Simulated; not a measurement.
# NaBa2ReH6, r2SCAN: a self-consistent calculation at fixed positions

Program: an electronic-structure code (development build), plane waves with its own PAW datasets. The cell is a known structure type with other elements put in, at an estimated volume. It was generated, and needn't be a real material.

## Input

Lengths are in Å, energies in eV and positions fractional. Keys for the starting density, mixing and convergence are left out.

```yaml
crystal:
  lattice:
    - [0.0, 4.09231, 4.09231]
    - [4.09231, 0.0, 4.09231]
    - [4.09231, 4.09231, 0.0]
  atoms:
    - { symbol: Na, position: [0.5, 0.5, 0.5] }
    - { symbol: Ba, position: [0.25, 0.25, 0.25] }
    - { symbol: Ba, position: [0.75, 0.75, 0.75] }
    - { symbol: Re, position: [0.0, 0.0, 0.0] }
    - { symbol: H, position: [0.776, 0.224, 0.224] }
    - { symbol: H, position: [0.224, 0.776, 0.224] }
    - { symbol: H, position: [0.224, 0.776, 0.776] }
    - { symbol: H, position: [0.776, 0.224, 0.776] }
    - { symbol: H, position: [0.224, 0.224, 0.776] }
    - { symbol: H, position: [0.776, 0.776, 0.224] }
kpoints:
  mp_grid: { grid: [4, 4, 4], shift: [0.0, 0.0, 0.0] }
magnetization:
  spin_polarized: false
scf:
  occupations: { method: fermi_dirac }
  lower_state_search: "off"
hamiltonian:
  pseudopotentials: { kind: paw }
  xc: r2scan
basis:
  ecutwfc: 500
```

## Result

- Free energy: -24398.4437 eV per cell, -2439.8444 eV per atom (its zero depends on the PAW datasets)
- Energy extrapolated to zero smearing: -24398.4433 eV per cell
- Valence electrons: 50
- k-points at the start of the run: 8
- Spin: not polarised

Electrons near each atom are the smooth valence density's integral over a sphere (radii in Å: Na 1.40, Ba 1.40, Re 1.40, H 0.66). The spheres may overlap, only waves up to 11 Å⁻¹ are summed, and the values aren't ionic charges.

| Atom | Electrons |
|---|---|
| Na 1 | 8.34 |
| Ba 2 | 7.38 |
| Ba 3 | 7.38 |
| Re 4 | 13.81 |
| H 5 | 0.68 |
| H 6 | 0.68 |
| H 7 | 0.68 |
| H 8 | 0.68 |
| H 9 | 0.68 |
| H 10 | 0.68 |

Long-wave Fourier components of the smooth valence density, as its integral over the cell times exp(-iG·r), in electrons:

| h k l | d, Å | Re | Im |
|---|---|---|---|
| 0 0 1 | 4.725 | 5.04 | 0.00 |
| 0 1 0 | 4.725 | 5.04 | 0.00 |
| 1 0 0 | 4.725 | 5.04 | 0.00 |
| 1 1 1 | 4.725 | 5.04 | 0.00 |
| 0 1 1 | 4.092 | 9.31 | 0.00 |
| 1 0 1 | 4.092 | 9.31 | 0.00 |
| 1 1 0 | 4.092 | 9.31 | 0.00 |
| 0 1 -1 | 2.894 | 19.5 | 0.00 |
| 1 0 -1 | 2.894 | 19.5 | 0.00 |
| 1 1 2 | 2.894 | 19.5 | 0.00 |
| 1 2 1 | 2.894 | 19.5 | 0.00 |
| 1 -1 0 | 2.894 | 19.5 | 0.00 |
| 2 1 1 | 2.894 | 19.5 | 0.00 |
| 0 1 2 | 2.468 | 0.03 | 0.00 |

This state isn't known to be the ground state.
